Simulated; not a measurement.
# Li2Sb, PBE: a self-consistent calculation at fixed positions

Program: an electronic-structure code (development build), plane waves with its own PAW datasets. The cell is a crystal's, with a point defect. It was generated, and needn't be a real material.

## Input

Lengths are in Å, energies in eV and positions fractional. Keys for the starting density, mixing and convergence are left out.

```yaml
crystal:
  lattice:
    - [0.001542, 3.289041, 3.330264]
    - [3.374109, -0.015316, 3.347121]
    - [3.378148, 3.309938, -0.019355]
  atoms:
    - { symbol: Li, position: [0.775822, 0.714368, 0.756714] }
    - { symbol: Sb, position: [0.007823, 0.991467, 0.053874] }
    - { symbol: Li, position: [0.527727, 0.465721, 0.513122] }
kpoints:
  mp_grid: { grid: [5, 5, 5], shift: [0.0, 0.5, 0.5] }
magnetization:
  spin_polarized: false
scf:
  occupations: { method: methfessel_paxton, width: 0.2835 }
  lower_state_search: "off"
hamiltonian:
  pseudopotentials: { kind: paw }
  xc: pbe
basis:
  ecutwfc: 420
```

## Result

- Free energy: -6894.6664 eV per cell, -2298.2221 eV per atom (its zero depends on the PAW datasets)
- Energy extrapolated to zero smearing: -6894.6650 eV per cell
- Valence electrons: 21
- k-points at the start of the run: 63
- Spin: not polarised

Electrons near each atom are the smooth valence density's integral over a sphere (radii in Å: Li 1.40, Sb 1.40). The spheres may overlap, only waves up to 11 Å⁻¹ are summed, and the values aren't ionic charges.

| Atom | Electrons |
|---|---|
| Li 1 | 2.67 |
| Sb 2 | 13.01 |
| Li 3 | 2.39 |

Long-wave Fourier components of the smooth valence density, as the integral over the cell of the density times exp(-iG·r), in electrons:

| h k l | d, Å | Re | Im |
|---|---|---|---|
| 0 0 1 | 3.878 | 8.09 | -1.32 |
| 0 1 0 | 3.872 | 8.19 | 2.14 |
| 1 1 1 | 3.848 | 8.07 | -5.49 |
| 1 0 0 | 3.845 | 8.94 | 1.87 |
| 0 1 1 | 3.375 | 9.27 | -2.82 |
| 1 1 0 | 3.348 | 9.55 | 0.00 |
| 1 0 1 | 3.307 | 8.73 | -3.68 |
| 1 0 -1 | 2.378 | 9.96 | 1.66 |
| 1 2 1 | 2.376 | 9.97 | -1.28 |
| 0 1 -1 | 2.366 | 9.53 | 3.56 |
| 1 1 2 | 2.364 | 8.72 | -4.61 |
| 1 -1 0 | 2.360 | 9.95 | -1.94 |
| 2 1 1 | 2.340 | 9.68 | -3.19 |
| 0 1 2 | 2.034 | 3.53 | -5.01 |

This state isn't known to be the ground state.
